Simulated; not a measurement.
# W, a composed functional: a self-consistent calculation at fixed positions

Program: an electronic-structure code (development build), plane waves with its own PAW datasets. The cell matches entry 9006500 of the Crystallography Open Database, at 0.963 times its volume per atom.

## Input

Lengths are in Å, energies in eV and positions fractional. Keys for the starting density, mixing and convergence are left out.

```yaml
crystal:
  lattice:
    - [-1.57878421, 1.57878421, 1.57878421]
    - [1.57878421, -1.57878421, 1.57878421]
    - [1.57878421, 1.57878421, -1.57878421]
  atoms:
    - { symbol: W, position: [0.0, 0.0, 0.0] }
kpoints:
  mp_grid: { grid: [8, 8, 8], shift: [0.5, 0.5, 0.5] }
magnetization:
  spin_polarized: false
scf:
  occupations: { method: cold, width: 0.013 }
  lower_state_search: "off"
hamiltonian:
  pseudopotentials: { kind: paw }
  xc: { exchange: { rpw86: 0.38, rpbe: 0.62 }, correlation: vwn5 }
basis:
  ecutwfc: 420
```

## Result

- Free energy: -10507.1382 eV per cell, -10507.1382 eV per atom (its zero depends on the PAW datasets)
- Energy extrapolated to zero smearing: -10507.1382 eV per cell
- Valence electrons: 14
- k-points at the start of the run: 26
- Spin: not polarised

Electrons near each atom are the smooth valence density's integral over a sphere (radii in Å: W 1.40). The spheres may overlap, only waves up to 11 Å⁻¹ are summed, and the values aren't ionic charges.

| Atom | Electrons |
|---|---|
| W 1 | 12.73 |

Long-wave Fourier components of the smooth valence density, as its integral over the cell times exp(-iG·r), in electrons:

| h k l | d, Å | Re | Im |
|---|---|---|---|
| 0 0 1 | 2.233 | 4.79 | 0.00 |
| 0 1 0 | 2.233 | 4.79 | 0.00 |
| 0 1 -1 | 2.233 | 4.79 | 0.00 |
| 1 0 0 | 2.233 | 4.79 | 0.00 |
| 1 0 -1 | 2.233 | 4.79 | 0.00 |
| 1 -1 0 | 2.233 | 4.79 | 0.00 |
| 1 1 -1 | 1.579 | 2.11 | 0.00 |
| 1 -1 1 | 1.579 | 2.11 | 0.00 |
| 1 -1 -1 | 1.579 | 2.11 | 0.00 |
| 0 1 1 | 1.289 | 0.98 | 0.00 |
| 0 1 -2 | 1.289 | 0.98 | 0.00 |
| 0 2 -1 | 1.289 | 0.98 | 0.00 |
| 1 0 1 | 1.289 | 0.98 | 0.00 |
| 1 0 -2 | 1.289 | 0.98 | 0.00 |

This state isn't known to be the ground state.
